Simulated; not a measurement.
# O5Sr6B2P2, r2SCAN: a self-consistent calculation at fixed positions

Program: an electronic-structure code (development build), plane waves with its own PAW datasets. The cell is a crystal's, with a point defect. It was generated, and needn't be a real material.

## Input

Lengths are in Å, energies in eV and positions fractional. Keys for the starting density, mixing and convergence are left out.

```yaml
crystal:
  lattice:
    - [5.187747, 0.058574, -0.026762]
    - [-2.543147, 4.398657, 0.011882]
    - [-0.064659, -0.004182, 12.542281]
  atoms:
    - { symbol: O, position: [0.50199, 0.025428, 0.246434] }
    - { symbol: O, position: [0.488445, 0.497833, 0.746919] }
    - { symbol: O, position: [0.471947, 0.969035, 0.749085] }
    - { symbol: O, position: [0.499407, 0.477098, 0.247288] }
    - { symbol: O, position: [0.045965, 0.521534, 0.748142] }
    - { symbol: Sr, position: [0.986945, 0.993794, 0.245972] }
    - { symbol: Sr, position: [0.016651, 0.987897, 0.746963] }
    - { symbol: Sr, position: [0.324748, 0.672238, 0.105957] }
    - { symbol: Sr, position: [0.644418, 0.321707, 0.595896] }
    - { symbol: Sr, position: [0.350896, 0.662417, 0.39773] }
    - { symbol: Sr, position: [0.662349, 0.324305, 0.900508] }
    - { symbol: B, position: [0.334172, 0.674126, 0.750336] }
    - { symbol: B, position: [0.663147, 0.341292, 0.249271] }
    - { symbol: P, position: [0.016616, 0.006457, 0.999494] }
    - { symbol: P, position: [0.004643, 0.995992, 0.508611] }
kpoints:
  mp_grid: { grid: [4, 4, 2], shift: [0.5, 0.5, 0.5] }
magnetization:
  spin_polarized: false
scf:
  occupations: { method: fermi_dirac }
  lower_state_search: "off"
hamiltonian:
  pseudopotentials: { kind: paw }
  xc: r2scan
basis:
  ecutwfc: 500
```

## Result

- Free energy: -26025.6383 eV per cell, -1735.0426 eV per atom (its zero depends on the PAW datasets)
- Energy extrapolated to zero smearing: -26025.6383 eV per cell
- Valence electrons: 106
- k-points at the start of the run: 16
- Spin: not polarised

Electrons near each atom are the smooth valence density's integral over a sphere (radii in Å: O 0.95, Sr 1.40, B 1.15, P 1.39). The spheres may overlap, only waves up to 11 Å⁻¹ are summed, and the values aren't ionic charges.

| Atom | Electrons |
|---|---|
| O 1 | 5.91 |
| O 2 | 5.87 |
| O 3 | 6.01 |
| O 4 | 5.97 |
| O 5 | 6.00 |
| Sr 6 | 8.12 |
| Sr 7 | 8.17 |
| Sr 8 | 8.11 |
| Sr 9 | 8.09 |
| Sr 10 | 8.06 |
| Sr 11 | 8.07 |
| B 12 | 5.73 |
| B 13 | 4.47 |
| P 14 | 4.45 |
| P 15 | 4.46 |

Long-wave Fourier components of the smooth valence density, as its integral over the cell times exp(-iG·r), in electrons:

| h k l | d, Å | Re | Im |
|---|---|---|---|
| 0 0 1 | 12.542 | -0.15 | 5.61 |
| 0 0 2 | 6.271 | -31.6 | -2.03 |
| 1 0 0 | 4.520 | -12.3 | -3.64 |
| 1 -1 0 | 4.431 | 0.05 | -1.90 |
| 0 1 0 | 4.427 | 0.20 | 0.37 |
| 1 0 -1 | 4.265 | 6.57 | -5.39 |
| 1 0 1 | 4.240 | -4.23 | 4.79 |
| 1 -1 -1 | 4.190 | -10.1 | 4.59 |
| 0 0 3 | 4.181 | -0.96 | -4.25 |
| 0 1 -1 | 4.175 | -6.22 | 4.18 |
| 0 1 1 | 4.174 | 7.17 | -4.32 |
| 1 -1 1 | 4.167 | 7.35 | -5.30 |
| 1 0 -2 | 3.683 | 8.12 | 3.42 |
| 1 0 2 | 3.651 | 6.04 | 2.41 |

This state isn't known to be the ground state.
